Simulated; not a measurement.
# Hf2Ge2Te2, r2SCAN: a self-consistent calculation at fixed positions

Program: an electronic-structure code (development build), plane waves with its own PAW datasets. The cell is a known structure type with other elements put in, at an estimated volume. It was generated, and needn't be a real material.

## Input

Lengths are in Å, energies in eV and positions fractional. Keys for the starting density, mixing and convergence are left out.

```yaml
crystal:
  lattice:
    - [3.733006, 0.0, 0.0]
    - [0.0, 3.733006, 0.0]
    - [0.0, 0.0, 9.897043]
  atoms:
    - { symbol: Hf, position: [0.0, 0.5, 0.217] }
    - { symbol: Hf, position: [0.5, 0.0, 0.783] }
    - { symbol: Ge, position: [0.0, 0.0, 0.0] }
    - { symbol: Ge, position: [0.5, 0.5, 0.0] }
    - { symbol: Te, position: [0.0, 0.5, 0.645] }
    - { symbol: Te, position: [0.5, 0.0, 0.355] }
kpoints:
  mp_grid: { grid: [5, 5, 2], shift: [0.5, 0.5, 0.0] }
magnetization:
  spin_polarized: false
scf:
  occupations: { method: fermi_dirac }
  lower_state_search: "off"
hamiltonian:
  pseudopotentials: { kind: paw }
  xc: r2scan
basis:
  ecutwfc: 500
```

## Result

- Free energy: -54066.0816 eV per cell, -9011.0136 eV per atom (its zero depends on the PAW datasets)
- Energy extrapolated to zero smearing: -54066.0584 eV per cell
- Valence electrons: 112
- k-points at the start of the run: 12
- Spin: not polarised

Electrons near each atom are the smooth valence density's integral over a sphere (radii in Å: Hf 1.40, Ge 1.40, Te 1.40). The spheres may overlap, only waves up to 11 Å⁻¹ are summed, and the values aren't ionic charges.

| Atom | Electrons |
|---|---|
| Hf 1 | 23.84 |
| Hf 2 | 23.84 |
| Ge 3 | 13.22 |
| Ge 4 | 13.22 |
| Te 5 | 14.26 |
| Te 6 | 14.26 |

Long-wave Fourier components of the smooth valence density, as its integral over the cell times exp(-iG·r), in electrons:

| h k l | d, Å | Re | Im |
|---|---|---|---|
| 0 0 1 | 9.897 | 18.6 | 0.00 |
| 0 0 2 | 4.949 | -22.5 | 0.00 |
| 0 1 1 | 3.493 | 0.00 | 20.3 |
| 0 1 -1 | 3.493 | 0.00 | -20.3 |
| 1 0 1 | 3.493 | 0.00 | -20.3 |
| 1 0 -1 | 3.493 | 0.00 | 20.3 |
| 0 0 3 | 3.299 | 17.4 | 0.00 |
| 0 1 2 | 2.980 | 0.00 | 32.2 |
| 0 1 -2 | 2.980 | 0.00 | -32.2 |
| 1 0 2 | 2.980 | 0.00 | -32.2 |
| 1 0 -2 | 2.980 | 0.00 | 32.2 |
| 1 1 0 | 2.640 | -30.2 | 0.00 |
| 1 -1 0 | 2.640 | -30.2 | 0.00 |
| 1 1 1 | 2.550 | 21.0 | 0.00 |

This state isn't known to be the ground state.
